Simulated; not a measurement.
# Lu4S8Cd2, a composed functional: a self-consistent calculation at fixed positions

Program: an electronic-structure code (development build), plane waves with its own PAW datasets. The cell is a known structure type with other elements put in, then strained and with its atoms displaced. It was generated, and needn't be a real material.

## Input

Lengths are in Å, energies in eV and positions fractional. Keys for the starting density, mixing and convergence are left out.

```yaml
crystal:
  lattice:
    - [0.0087, 5.554721, 5.563214]
    - [5.53798, 0.011725, 5.56019]
    - [5.536758, 5.550474, 0.012947]
  atoms:
    - { symbol: Lu, position: [0.627008, 0.61162, 0.625307] }
    - { symbol: Lu, position: [0.125738, 0.628156, 0.6216] }
    - { symbol: Lu, position: [0.613813, 0.630121, 0.138282] }
    - { symbol: Lu, position: [0.616706, 0.110689, 0.643105] }
    - { symbol: S, position: [0.378315, 0.364568, 0.37451] }
    - { symbol: S, position: [0.398756, 0.865361, 0.866543] }
    - { symbol: S, position: [0.372779, 0.378504, 0.883256] }
    - { symbol: S, position: [0.863967, 0.379255, 0.89783] }
    - { symbol: S, position: [0.867525, 0.392069, 0.356066] }
    - { symbol: S, position: [0.882754, 0.874289, 0.873641] }
    - { symbol: S, position: [0.378716, 0.875622, 0.355849] }
    - { symbol: S, position: [0.876405, 0.869953, 0.391309] }
    - { symbol: Cd, position: [0.00246, 0.97908, 0.991124] }
    - { symbol: Cd, position: [0.254568, 0.253405, 0.24228] }
kpoints:
  mp_grid: { grid: [3, 3, 3], shift: [0.5, 0.0, 0.5] }
magnetization:
  spin_polarized: false
scf:
  occupations: { method: fermi_dirac }
  lower_state_search: "off"
hamiltonian:
  pseudopotentials: { kind: paw }
  xc: { exchange: r2scan, correlation: pbe }
basis:
  ecutwfc: 500
```

## Result

- Free energy: -82774.6784 eV per cell, -5912.4770 eV per atom (its zero depends on the PAW datasets)
- Energy extrapolated to zero smearing: -82774.6784 eV per cell
- Valence electrons: 188
- k-points at the start of the run: 14
- Spin: not polarised

Electrons near each atom are the smooth valence density's integral over a sphere (radii in Å: Lu 1.40, S 1.32, Cd 1.40). The spheres may overlap, only waves up to 11 Å⁻¹ are summed, and the values aren't ionic charges.

| Atom | Electrons |
|---|---|
| Lu 1 | 22.69 |
| Lu 2 | 22.69 |
| Lu 3 | 22.81 |
| Lu 4 | 22.72 |
| S 5 | 5.46 |
| S 6 | 5.50 |
| S 7 | 5.52 |
| S 8 | 5.40 |
| S 9 | 5.46 |
| S 10 | 5.59 |
| S 11 | 5.50 |
| S 12 | 5.44 |
| Cd 13 | 18.86 |
| Cd 14 | 18.95 |

Long-wave Fourier components of the smooth valence density, as its integral over the cell times exp(-iG·r), in electrons:

| h k l | d, Å | Re | Im |
|---|---|---|---|
| 1 1 1 | 6.416 | -16.2 | -10.1 |
| 1 0 0 | 6.402 | -16.8 | 12.5 |
| 0 1 0 | 6.398 | -14.0 | 17.6 |
| 0 0 1 | 6.396 | -11.6 | 13.9 |
| 1 1 0 | 5.555 | -1.00 | 2.69 |
| 1 0 1 | 5.547 | -1.97 | 0.52 |
| 0 1 1 | 5.533 | 2.56 | 2.77 |
| 2 1 1 | 3.931 | 30.7 | 3.21 |
| 1 2 1 | 3.924 | 30.5 | -3.76 |
| 1 1 2 | 3.920 | 30.4 | 5.82 |
| 0 1 -1 | 3.920 | 31.0 | -5.24 |
| 1 0 -1 | 3.917 | 30.7 | -1.40 |
| 1 -1 0 | 3.915 | 30.6 | -2.47 |
| 2 2 1 | 3.353 | 41.1 | -30.8 |

This state isn't known to be the ground state.
